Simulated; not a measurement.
# InAu2, HSE06: a self-consistent calculation at fixed positions

Program: an electronic-structure code (development build), plane waves with its own PAW datasets. The system is an isolated atom, molecule or cluster in a periodic box.

## Input

Lengths are in Å, energies in eV and positions fractional. Keys for the starting density, mixing and convergence are left out.

```yaml
crystal:
  lattice:
    - [11.413867, 0.0, 0.0]
    - [0.0, 11.413867, 0.0]
    - [0.0, 0.0, 11.413867]
  atoms:
    - { symbol: In, position: [0.5, 0.5, 0.5] }
    - { symbol: Au, position: [0.365508161, 0.365508161, 0.634491839] }
    - { symbol: Au, position: [0.365508161, 0.634491839, 0.634491839] }
kpoints:
  mp_grid: { grid: [1, 1, 1], shift: [0, 0, 0] }
magnetization:
  spin_polarized: false
scf:
  occupations: { method: fermi_dirac, width: 0.0603 }
hamiltonian:
  pseudopotentials: { kind: paw }
  xc: hse06
basis:
  ecutwfc: 420
```

## Result

- Free energy: -31901.9214 eV per cell, -10633.9738 eV per atom (its zero depends on the PAW datasets)
- Valence electrons: 51
- k-points at the start of the run: 1
- Spin: not polarised

Electrons near each atom are the smooth valence density's integral over a sphere (radii in Å: In 1.40, Au 1.40). The spheres may overlap, only waves up to 11 Å⁻¹ are summed, and the values aren't ionic charges.

| Atom | Electrons |
|---|---|
| In 1 | 11.37 |
| Au 2 | 17.70 |
| Au 3 | 17.70 |

Long-wave Fourier components of the smooth valence density, as its integral over the cell times exp(-iG·r), in electrons:

| h k l | d, Å | Re | Im |
|---|---|---|---|
| 0 0 1 | 11.414 | -36.7 | 27.4 |
| 0 1 0 | 11.414 | -36.7 | 0.00 |
| 1 0 0 | 11.414 | -36.7 | -27.4 |
| 0 1 1 | 8.071 | 27.4 | -17.6 |
| 0 1 -1 | 8.071 | 27.4 | 17.6 |
| 1 0 1 | 8.071 | 47.2 | 0.00 |
| 1 0 -1 | 8.071 | 7.49 | 35.1 |
| 1 1 0 | 8.071 | 27.4 | 17.6 |
| 1 -1 0 | 8.071 | 27.4 | 17.6 |
| 1 1 1 | 6.590 | -34.0 | 0.00 |
| 1 1 -1 | 6.590 | -8.47 | -22.5 |
| 1 -1 1 | 6.590 | -34.0 | 0.00 |
| 1 -1 -1 | 6.590 | -8.47 | -22.5 |
| 0 0 2 | 5.707 | 6.95 | -32.7 |

This state isn't known to be the ground state.
